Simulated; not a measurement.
# Tm4In4, LDA: a self-consistent calculation at fixed positions

Program: an electronic-structure code (development build), plane waves with its own PAW datasets. The cell is strained, with displaced atoms. It was generated, and needn't be a real material.

## Input

Lengths are in Å, energies in eV and positions fractional. Keys for the starting density, mixing and convergence are left out.

```yaml
crystal:
  lattice:
    - [7.514762, 0.0933, -0.060583]
    - [0.0933, 7.412996, -0.069254]
    - [-0.030292, -0.034627, 3.636608]
  atoms:
    - { symbol: Tm, position: [0.23913, 0.241052, 0.498178] }
    - { symbol: Tm, position: [0.236009, 0.758799, 0.522779] }
    - { symbol: Tm, position: [0.749151, 0.243179, 0.512851] }
    - { symbol: Tm, position: [0.752643, 0.744274, 0.487377] }
    - { symbol: In, position: [0.001038, 0.006959, 0.009613] }
    - { symbol: In, position: [0.995494, 0.515752, 0.999424] }
    - { symbol: In, position: [0.510521, 0.994338, 0.973259] }
    - { symbol: In, position: [0.503398, 0.502645, 0.979169] }
kpoints:
  mp_grid: { grid: [3, 3, 5], shift: [0.0, 0.5, 0.0] }
magnetization:
  spin_polarized: false
scf:
  occupations: { method: fermi_dirac }
  lower_state_search: "off"
hamiltonian:
  pseudopotentials: { kind: paw }
  xc: lda
basis:
  ecutwfc: 420
```

## Result

- Free energy: -72561.7908 eV per cell, -9070.2238 eV per atom (its zero depends on the PAW datasets)
- Energy extrapolated to zero smearing: -72561.0704 eV per cell
- Valence electrons: 144
- k-points at the start of the run: 23
- Spin: not polarised

Electrons near each atom are the smooth valence density's integral over a sphere (radii in Å: Tm 1.40, In 1.40). The spheres may overlap, only waves up to 11 Å⁻¹ are summed, and the values aren't ionic charges.

| Atom | Electrons |
|---|---|
| Tm 1 | 20.92 |
| Tm 2 | 20.94 |
| Tm 3 | 20.94 |
| Tm 4 | 20.95 |
| In 5 | 11.65 |
| In 6 | 11.61 |
| In 7 | 11.59 |
| In 8 | 11.55 |

Long-wave Fourier components of the smooth valence density, as its integral over the cell times exp(-iG·r), in electrons:

| h k l | d, Å | Re | Im |
|---|---|---|---|
| 1 0 0 | 7.512 | 3.60 | 1.42 |
| 0 1 0 | 7.410 | 2.57 | 1.27 |
| 1 1 0 | 5.342 | 0.14 | -1.12 |
| 1 -1 0 | 5.211 | 0.32 | -2.82 |
| 2 0 0 | 3.756 | -34.2 | -6.31 |
| 0 2 0 | 3.705 | -34.4 | -5.03 |
| 0 0 1 | 3.636 | -34.2 | 4.46 |
| 2 1 0 | 3.384 | -2.09 | -0.67 |
| 1 2 0 | 3.356 | -0.31 | -1.98 |
| 2 -1 0 | 3.317 | -1.88 | -2.61 |
| 1 0 -1 | 3.293 | -4.61 | 3.47 |
| 1 -2 0 | 3.291 | -5.51 | 3.31 |
| 0 1 -1 | 3.288 | -1.99 | 1.03 |
| 1 0 1 | 3.252 | -0.54 | -2.02 |

This state isn't known to be the ground state.
